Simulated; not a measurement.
# H2Cr, a composed functional: a self-consistent calculation at fixed positions

Program: an electronic-structure code (development build), plane waves with its own PAW datasets. The cell is strained, with displaced atoms. It was generated, and needn't be a real material.

## Input

Lengths are in Å, energies in eV and positions fractional. Keys for the starting density, mixing and convergence are left out.

```yaml
crystal:
  lattice:
    - [-0.021852, 1.891288, 1.740785]
    - [1.917581, -0.077134, 1.796067]
    - [1.906781, 1.93577, -0.066334]
  atoms:
    - { symbol: H, position: [0.255644, 0.201506, 0.297556] }
    - { symbol: H, position: [0.782595, 0.733738, 0.727058] }
    - { symbol: Cr, position: [0.003071, 0.959606, 0.979288], spin: 3.0 }
kpoints:
  mp_grid: { grid: [8, 8, 8], shift: [0, 0, 0] }
magnetization:
  spin_polarized: true
scf:
  occupations: { method: fermi_dirac, width: 0.0408 }
hamiltonian:
  pseudopotentials: { kind: paw }
  xc:
    exchange: hjs_pbesol
    correlation: pbesol
    exx: { coeff: 0.281, omega: 0.193 }
basis:
  ecutwfc: 420
```

## Result

- Free energy: -3387.2592 eV per cell, -1129.0864 eV per atom (its zero depends on the PAW datasets)
- Energy extrapolated to zero smearing: -3387.2584 eV per cell
- Valence electrons: 16
- k-points at the start of the run: 260
- Spin: collinear
- Total spin moment of the cell: about 2.0 μB

Electrons near each atom are the smooth valence density's integral over a sphere (radii in Å: H 0.66, Cr 1.40). The spheres may overlap, only waves up to 11 Å⁻¹ are summed, and the values aren't ionic charges. The spin moments are the program's own, from other spheres that don't overlap.

| Atom | Electrons | Spin moment, μB |
|---|---|---|
| H 1 | 0.91 | -0.01 |
| H 2 | 0.92 | -0.01 |
| Cr 3 | 15.04 | 1.34 |

Long-wave Fourier components of the smooth valence density, as the integral over the cell of the density times exp(-iG·r), in electrons:

| h k l | d, Å | Re | Im |
|---|---|---|---|
| 0 1 0 | 2.235 | 7.31 | 1.89 |
| 0 0 1 | 2.221 | 7.09 | 0.99 |
| 1 0 0 | 2.148 | 7.21 | -0.15 |
| 1 1 1 | 2.116 | 6.57 | 2.50 |
| 1 0 1 | 1.949 | 5.53 | 0.90 |
| 0 1 1 | 1.923 | 5.00 | 2.28 |
| 1 1 0 | 1.799 | 4.93 | 1.30 |
| 1 -1 0 | 1.381 | 4.16 | -1.19 |
| 0 1 -1 | 1.367 | 4.17 | 0.60 |
| 1 1 2 | 1.357 | 3.71 | 1.70 |
| 1 0 -1 | 1.318 | 3.91 | -0.53 |
| 1 2 1 | 1.309 | 3.25 | 2.09 |
| 2 1 1 | 1.281 | 3.54 | 1.06 |
| 1 -1 1 | 1.192 | 2.65 | -0.36 |

This state isn't known to be the ground state.
